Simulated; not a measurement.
# Sr8Cr4N12, r2SCAN: a self-consistent calculation at fixed positions

Program: an electronic-structure code (development build), plane waves with its own PAW datasets. The cell is disordered. It was generated, and needn't be a real material.

## Input

Lengths are in Å, energies in eV and positions fractional. Keys for the starting density, mixing and convergence are left out.

```yaml
crystal:
  lattice:
    - [7.571462, -0.923999, 0.444094]
    - [-0.472121, 7.445232, 0.711845]
    - [-0.68654, 1.122427, 6.890859]
  atoms:
    - { symbol: Sr, position: [0.970583, 0.588356, 0.7444] }
    - { symbol: Sr, position: [0.170743, 0.227544, 0.856216] }
    - { symbol: Sr, position: [0.234989, 0.308491, 0.286792] }
    - { symbol: Sr, position: [0.782355, 0.985263, 0.824321] }
    - { symbol: Sr, position: [0.58807, 0.099961, 0.400927] }
    - { symbol: Sr, position: [0.758858, 0.76956, 0.310977] }
    - { symbol: Sr, position: [0.622206, 0.311614, 0.943565] }
    - { symbol: Sr, position: [0.344488, 0.891755, 0.779043] }
    - { symbol: Cr, position: [0.077338, 0.637109, 0.256701], spin: 3.0 }
    - { symbol: Cr, position: [0.035336, 0.978347, 0.537219], spin: 3.0 }
    - { symbol: Cr, position: [0.496147, 0.605802, 0.066758], spin: 3.0 }
    - { symbol: Cr, position: [0.588101, 0.673025, 0.68803], spin: 3.0 }
    - { symbol: "N", position: [0.331995, 0.781697, 0.143791] }
    - { symbol: "N", position: [0.694385, 0.472205, 0.57702] }
    - { symbol: "N", position: [0.128752, 0.449497, 0.533806] }
    - { symbol: "N", position: [0.236213, 0.528214, 0.953677] }
    - { symbol: "N", position: [0.77671, 0.633004, 0.024549] }
    - { symbol: "N", position: [0.295736, 0.904954, 0.360729] }
    - { symbol: "N", position: [0.118136, 0.941163, 0.1948] }
    - { symbol: "N", position: [0.376041, 0.059175, 0.095893] }
    - { symbol: "N", position: [0.913236, 0.080772, 0.123172] }
    - { symbol: "N", position: [0.356384, 0.440334, 0.581841] }
    - { symbol: "N", position: [0.562201, 0.959566, 0.08014] }
    - { symbol: "N", position: [0.50302, 0.281843, 0.616609] }
kpoints:
  mp_grid: { grid: [3, 3, 3], shift: [0.5, 0.0, 0.0] }
magnetization:
  spin_polarized: true
scf:
  occupations: { method: fermi_dirac, width: 0.1325 }
hamiltonian:
  pseudopotentials: { kind: paw }
  xc: r2scan
basis:
  ecutwfc: 500
```

## Result

- Free energy: -46570.8361 eV per cell, -1940.4515 eV per atom (its zero depends on the PAW datasets)
- Energy extrapolated to zero smearing: -46570.6128 eV per cell
- Valence electrons: 196
- k-points at the start of the run: 14
- Spin: collinear
- Total spin moment of the cell: about 6.5 μB

Electrons near each atom are the smooth valence density's integral over a sphere (radii in Å: Sr 1.40, Cr 1.40, N 1.02). The spheres may overlap, only waves up to 11 Å⁻¹ are summed, and the values aren't ionic charges. The spin moments are the program's own, from other spheres that don't overlap.

| Atom | Electrons | Spin moment, μB |
|---|---|---|
| Sr 1 | 8.26 | 0.03 |
| Sr 2 | 8.28 | 0.01 |
| Sr 3 | 8.25 | 0.04 |
| Sr 4 | 8.29 | 0.00 |
| Sr 5 | 8.21 | -0.02 |
| Sr 6 | 8.33 | 0.01 |
| Sr 7 | 8.30 | 0.01 |
| Sr 8 | 8.27 | -0.02 |
| Cr 9 | 13.12 | 3.05 |
| Cr 10 | 13.08 | 3.99 |
| Cr 11 | 13.41 | 2.88 |
| Cr 12 | 13.21 | -3.26 |
| N 13 | 4.58 | -0.33 |
| N 14 | 4.67 | 0.06 |
| N 15 | 4.70 | -0.11 |
| N 16 | 4.72 | -0.07 |
| N 17 | 4.68 | -0.12 |
| N 18 | 4.56 | -0.26 |
| N 19 | 4.58 | -0.35 |
| N 20 | 4.67 | -0.32 |
| N 21 | 4.56 | 0.24 |
| N 22 | 4.63 | 0.08 |
| N 23 | 4.73 | -0.04 |
| N 24 | 4.67 | -0.04 |

Long-wave Fourier components of the smooth valence density, as its integral over the cell times exp(-iG·r), in electrons:

| h k l | d, Å | Re | Im |
|---|---|---|---|
| 1 0 0 | 7.519 | -11.2 | -10.0 |
| 0 1 0 | 7.137 | -1.46 | 22.7 |
| 0 0 1 | 6.776 | 5.85 | -1.07 |
| 0 1 1 | 5.682 | 2.79 | -4.12 |
| 1 -1 0 | 5.673 | 17.0 | -0.30 |
| 1 0 -1 | 5.070 | -1.66 | 9.44 |
| 1 0 1 | 4.999 | -28.1 | -6.86 |
| 1 -1 -1 | 4.888 | -3.11 | 0.02 |
| 1 1 0 | 4.791 | -1.40 | 1.78 |
| 0 1 -1 | 4.392 | -12.4 | 11.3 |
| 1 1 1 | 4.246 | 15.5 | -5.54 |
| 1 -1 1 | 3.958 | -9.18 | 22.2 |
| 2 0 0 | 3.760 | 8.48 | -24.9 |
| 1 1 -1 | 3.646 | -10.9 | -10.9 |

This state isn't known to be the ground state.
